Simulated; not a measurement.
# La2Sn6, PBE: a self-consistent calculation at fixed positions

Program: an electronic-structure code (development build), plane waves with its own PAW datasets. The cell is strained, with displaced atoms. It was generated, and needn't be a real material.

## Input

Lengths are in Å, energies in eV and positions fractional. Keys for the starting density, mixing and convergence are left out.

```yaml
crystal:
  lattice:
    - [4.81739, 0.070037, -4.783981]
    - [0.012282, 4.753375, -0.057755]
    - [4.817786, -0.045474, 4.784377]
  atoms:
    - { symbol: La, position: [0.001704, 0.021308, 0.999457] }
    - { symbol: La, position: [0.472394, 0.024414, 0.482952] }
    - { symbol: Sn, position: [0.222954, 0.525936, 0.754196] }
    - { symbol: Sn, position: [0.73833, 0.52911, 0.247947] }
    - { symbol: Sn, position: [0.97401, 0.971339, 0.522672] }
    - { symbol: Sn, position: [0.515272, 0.976802, 0.9942] }
    - { symbol: Sn, position: [0.257925, 0.525939, 0.242953] }
    - { symbol: Sn, position: [0.764159, 0.500002, 0.76846] }
kpoints:
  mp_grid: { grid: [3, 4, 3], shift: [0.0, 0.0, 0.5] }
magnetization:
  spin_polarized: false
scf:
  occupations: { method: fermi_dirac }
  lower_state_search: "off"
hamiltonian:
  pseudopotentials: { kind: paw }
  xc: pbe
basis:
  ecutwfc: 420
```

## Result

- Free energy: -48649.5649 eV per cell, -6081.1956 eV per atom (its zero depends on the PAW datasets)
- Energy extrapolated to zero smearing: -48649.4612 eV per cell
- Valence electrons: 106
- k-points at the start of the run: 19
- Spin: not polarised

Electrons near each atom are the smooth valence density's integral over a sphere (radii in Å: La 1.40, Sn 1.40). The spheres may overlap, only waves up to 11 Å⁻¹ are summed, and the values aren't ionic charges.

| Atom | Electrons |
|---|---|
| La 1 | 8.30 |
| La 2 | 8.25 |
| Sn 3 | 12.24 |
| Sn 4 | 12.22 |
| Sn 5 | 12.22 |
| Sn 6 | 12.22 |
| Sn 7 | 12.24 |
| Sn 8 | 12.24 |

Long-wave Fourier components of the smooth valence density, as the integral over the cell of the density times exp(-iG·r), in electrons:

| h k l | d, Å | Re | Im |
|---|---|---|---|
| 0 0 1 | 6.789 | 2.63 | 1.20 |
| 1 0 0 | 6.788 | 1.70 | 1.66 |
| 1 0 1 | 4.817 | -7.97 | 7.19 |
| 1 0 -1 | 4.783 | -7.03 | -5.03 |
| 0 1 0 | 4.752 | -7.80 | 7.05 |
| 1 1 0 | 3.932 | -0.54 | 1.75 |
| 0 1 -1 | 3.918 | -3.16 | -1.11 |
| 0 1 1 | 3.869 | -0.34 | 0.96 |
| 1 -1 0 | 3.856 | -2.14 | 0.81 |
| 1 1 -1 | 3.413 | -7.19 | -4.24 |
| 0 0 2 | 3.395 | -8.68 | 0.76 |
| 2 0 0 | 3.394 | -8.54 | 0.89 |
| 1 1 1 | 3.392 | -8.57 | -4.87 |
| 1 -1 1 | 3.375 | -8.20 | 0.37 |

This state isn't known to be the ground state.
